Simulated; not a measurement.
# EuSe, r2SCAN +U with spin-orbit coupling: a self-consistent calculation at fixed positions

Program: an electronic-structure code (development build), plane waves with its own PAW datasets. The cell is a known structure type with other elements put in, at an estimated volume. It was generated, and needn't be a real material.

## Input

Lengths are in Å, energies in eV and positions fractional. Keys for the starting density, mixing and convergence are left out.

```yaml
crystal:
  lattice:
    - [0.0, 3.12587391, 3.12587391]
    - [3.12587391, 0.0, 3.12587391]
    - [3.12587391, 3.12587391, 0.0]
  atoms:
    - { symbol: Eu, position: [0.0, 0.0, 0.0] }
    - { symbol: Se, position: [0.5, 0.5, 0.5] }
kpoints:
  mp_grid: { grid: [5, 5, 5], shift: [0.0, 0.0, 0.0] }
magnetization:
  noncollinear: true
  spin_orbit: true
scf:
  occupations: { method: fermi_dirac }
hamiltonian:
  pseudopotentials: { kind: paw_fr }
  xc: r2scan
  hubbard:
    projectors: all-electron-ortho-atomic
    sites: [{ species: Eu, l: f, u_eff: 6.35 }]
basis:
  ecutwfc: 500
```

## Result

- Free energy: -14232.6953 eV per cell, -7116.3477 eV per atom (its zero depends on the PAW datasets)
- Energy extrapolated to zero smearing: -14232.6390 eV per cell
- Valence electrons: 33
- k-points at the start of the run: 63 (the crystal's symmetry wasn't imposed)
- Spin: spinor wavefunctions, with every site's spin moment under 0.01 μB

Electrons near each atom are the smooth valence density's integral over a sphere (radii in Å: Eu 1.40, Se 1.40). The spheres may overlap, only waves up to 11 Å⁻¹ are summed, and the values aren't ionic charges.

| Atom | Electrons |
|---|---|
| Eu 1 | 14.58 |
| Se 2 | 15.09 |

Eigenvalues of the Hubbard occupation matrices (spin and orbital together):

- Eu 1 4f: 0.00 0.00 0.00 0.00 0.00 0.00 0.17 0.17 1.00 1.00 1.00 1.00 1.00 1.00

Long-wave Fourier components of the smooth valence density, as its integral over the cell times exp(-iG·r), in electrons:

| h k l | d, Å | Re | Im |
|---|---|---|---|
| 0 0 1 | 3.609 | -1.16 | 0.00 |
| 0 1 0 | 3.609 | -1.16 | 0.00 |
| 1 0 0 | 3.609 | -1.16 | 0.00 |
| 1 1 1 | 3.609 | -1.16 | 0.00 |
| 0 1 1 | 3.126 | 21.1 | 0.00 |
| 1 0 1 | 3.126 | 21.1 | 0.00 |
| 1 1 0 | 3.126 | 21.1 | 0.00 |
| 0 1 -1 | 2.210 | 15.4 | 0.00 |
| 1 0 -1 | 2.210 | 15.4 | 0.00 |
| 1 1 2 | 2.210 | 15.4 | 0.00 |
| 1 2 1 | 2.210 | 15.4 | 0.00 |
| 1 -1 0 | 2.210 | 15.4 | 0.00 |
| 2 1 1 | 2.210 | 15.4 | 0.00 |
| 0 1 2 | 1.885 | -1.89 | 0.00 |

A later search on this cell and these settings reached a state 4339 meV per atom lower, so the state above isn't the ground state.
